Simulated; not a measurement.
# P6Ge6Zr, r2SCAN: a self-consistent calculation at fixed positions

Program: an electronic-structure code (development build), plane waves with its own PAW datasets. The cell is a known structure type with other elements put in, at an estimated volume. It was generated, and needn't be a real material.

## Input

Lengths are in Å, energies in eV and positions fractional. Keys for the starting density, mixing and convergence are left out.

```yaml
crystal:
  lattice:
    - [2.650842, 4.59139, 0.0]
    - [-2.650842, 4.59139, 0.0]
    - [0.0, 0.0, 8.355668]
  atoms:
    - { symbol: P, position: [0.5, 0.5, 0.252] }
    - { symbol: P, position: [0.5, 0.0, 0.252] }
    - { symbol: P, position: [0.0, 0.5, 0.252] }
    - { symbol: P, position: [0.0, 0.5, 0.748] }
    - { symbol: P, position: [0.5, 0.0, 0.748] }
    - { symbol: P, position: [0.5, 0.5, 0.748] }
    - { symbol: Ge, position: [0.3333, 0.3334, 0.5] }
    - { symbol: Ge, position: [0.6666, 0.6667, 0.5] }
    - { symbol: Zr, position: [0.0, 0.0, 0.5] }
    - { symbol: Ge, position: [0.0, 0.0, 0.163] }
    - { symbol: Ge, position: [0.0, 0.0, 0.837] }
    - { symbol: Ge, position: [0.3333, 0.3334, 0.0] }
    - { symbol: Ge, position: [0.6666, 0.6667, 0.0] }
kpoints:
  mp_grid: { grid: [4, 4, 2], shift: [0.0, 0.0, 0.0] }
magnetization:
  spin_polarized: false
scf:
  occupations: { method: fermi_dirac }
  lower_state_search: "off"
hamiltonian:
  pseudopotentials: { kind: paw }
  xc: r2scan
basis:
  ecutwfc: 500
```

## Result

- Free energy: -34557.6367 eV per cell, -2658.2797 eV per atom (its zero depends on the PAW datasets)
- Energy extrapolated to zero smearing: -34557.5023 eV per cell
- Valence electrons: 126
- k-points at the start of the run: 14
- Spin: not polarised

Electrons near each atom are the smooth valence density's integral over a sphere (radii in Å: P 1.39, Ge 1.40, Zr 1.40). The spheres may overlap, only waves up to 11 Å⁻¹ are summed, and the values aren't ionic charges.

| Atom | Electrons |
|---|---|
| P 1 | 4.64 |
| P 2 | 4.64 |
| P 3 | 4.64 |
| P 4 | 4.64 |
| P 5 | 4.64 |
| P 6 | 4.64 |
| Ge 7 | 13.21 |
| Ge 8 | 13.21 |
| Zr 9 | 9.94 |
| Ge 10 | 12.94 |
| Ge 11 | 12.94 |
| Ge 12 | 13.02 |
| Ge 13 | 13.02 |

Long-wave Fourier components of the smooth valence density, as its integral over the cell times exp(-iG·r), in electrons:

| h k l | d, Å | Re | Im |
|---|---|---|---|
| 0 0 1 | 8.356 | 2.61 | 0.00 |
| 0 1 0 | 4.591 | 2.10 | 0.01 |
| 1 0 0 | 4.591 | 2.10 | -0.01 |
| 1 1 0 | 4.591 | 2.11 | 0.00 |
| 0 0 2 | 4.178 | 25.4 | 0.00 |
| 0 1 1 | 4.024 | 3.90 | 0.00 |
| 0 1 -1 | 4.024 | 3.90 | 0.00 |
| 1 0 1 | 4.024 | 3.90 | 0.00 |
| 1 0 -1 | 4.024 | 3.90 | 0.00 |
| 1 1 1 | 4.024 | 3.90 | 0.00 |
| 1 1 -1 | 4.024 | 3.90 | 0.00 |
| 0 1 2 | 3.090 | -19.0 | 0.01 |
| 0 1 -2 | 3.090 | -19.0 | 0.01 |
| 1 0 2 | 3.090 | -19.0 | -0.01 |

This state isn't known to be the ground state.
